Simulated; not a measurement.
# Ir6H6Yb3, a composed functional: a self-consistent calculation at fixed positions

Program: an electronic-structure code (development build), plane waves with its own PAW datasets. The cell is a slab in vacuum. It was generated, and needn't be a real material.

## Input

Lengths are in Å, energies in eV and positions fractional. Keys for the starting density, mixing and convergence are left out.

```yaml
crystal:
  lattice:
    - [3.869969, 0.0, 0.0]
    - [-0.145307, 3.977533, 0.0]
    - [0.0, 0.0, 17.469885]
  atoms:
    - { symbol: Ir, position: [0.625245, 0.512984, 0.03082] }
    - { symbol: Ir, position: [0.083669, 0.435534, 0.221313] }
    - { symbol: Ir, position: [0.569407, 0.445703, 0.421648] }
    - { symbol: Ir, position: [0.047041, 0.467383, 0.11321] }
    - { symbol: Ir, position: [0.571544, 0.460082, 0.287386] }
    - { symbol: Ir, position: [0.021142, 0.396498, 0.484328] }
    - { symbol: H, position: [0.113468, 0.021966, 0.086519] }
    - { symbol: H, position: [0.564824, 0.970024, 0.290805] }
    - { symbol: H, position: [0.047211, 0.963169, 0.476257] }
    - { symbol: H, position: [0.573418, 0.028882, 0.032801] }
    - { symbol: H, position: [0.067472, 0.952939, 0.223835] }
    - { symbol: H, position: [0.560113, 0.863259, 0.405113] }
    - { symbol: Yb, position: [0.590293, 0.930185, 0.154792] }
    - { symbol: Yb, position: [0.147805, 0.013008, 0.349914] }
    - { symbol: Yb, position: [0.601741, 0.904067, 0.543595] }
kpoints:
  mp_grid: { grid: [5, 5, 1], shift: [0.0, 0.5, 0.0] }
magnetization:
  spin_polarized: false
scf:
  occupations: { method: fermi_dirac }
  lower_state_search: standard
hamiltonian:
  pseudopotentials: { kind: paw }
  xc: { exchange: r2scan, correlation: pbesol }
basis:
  ecutwfc: 500
```

## Result

- Free energy: -113308.9795 eV per cell, -7553.9320 eV per atom (its zero depends on the PAW datasets)
- Energy extrapolated to zero smearing: -113308.7761 eV per cell
- Valence electrons: 180
- k-points at the start of the run: 13
- Spin: not polarised

Electrons near each atom are the smooth valence density's integral over a sphere (radii in Å: Ir 1.40, H 0.66, Yb 1.40). The spheres may overlap, only waves up to 11 Å⁻¹ are summed, and the values aren't ionic charges.

| Atom | Electrons |
|---|---|
| Ir 1 | 16.23 |
| Ir 2 | 18.01 |
| Ir 3 | 17.21 |
| Ir 4 | 17.77 |
| Ir 5 | 17.00 |
| Ir 6 | 16.92 |
| H 7 | 0.64 |
| H 8 | 0.71 |
| H 9 | 0.73 |
| H 10 | 0.64 |
| H 11 | 0.70 |
| H 12 | 0.76 |
| Yb 13 | 22.45 |
| Yb 14 | 22.53 |
| Yb 15 | 22.21 |

Long-wave Fourier components of the smooth valence density, as its integral over the cell times exp(-iG·r), in electrons:

| h k l | d, Å | Re | Im |
|---|---|---|---|
| 0 0 1 | 17.470 | -26.6 | -92.0 |
| 0 0 2 | 8.735 | 17.4 | -14.9 |
| 0 0 3 | 5.823 | -23.8 | -12.5 |
| 0 0 4 | 4.367 | 1.49 | -14.1 |
| 0 1 0 | 3.978 | -13.6 | -3.21 |
| 0 1 1 | 3.878 | -24.8 | 15.9 |
| 0 1 -1 | 3.878 | -7.63 | -7.30 |
| 1 0 0 | 3.867 | -16.0 | 13.9 |
| 1 0 1 | 3.776 | -4.66 | 2.82 |
| 1 0 -1 | 3.776 | 7.42 | 5.30 |
| 0 1 2 | 3.620 | 9.82 | 2.16 |
| 0 1 -2 | 3.620 | -21.2 | 7.08 |
| 1 0 2 | 3.536 | 8.88 | 27.5 |
| 1 0 -2 | 3.536 | -29.8 | 11.1 |

This state isn't known to be the ground state.
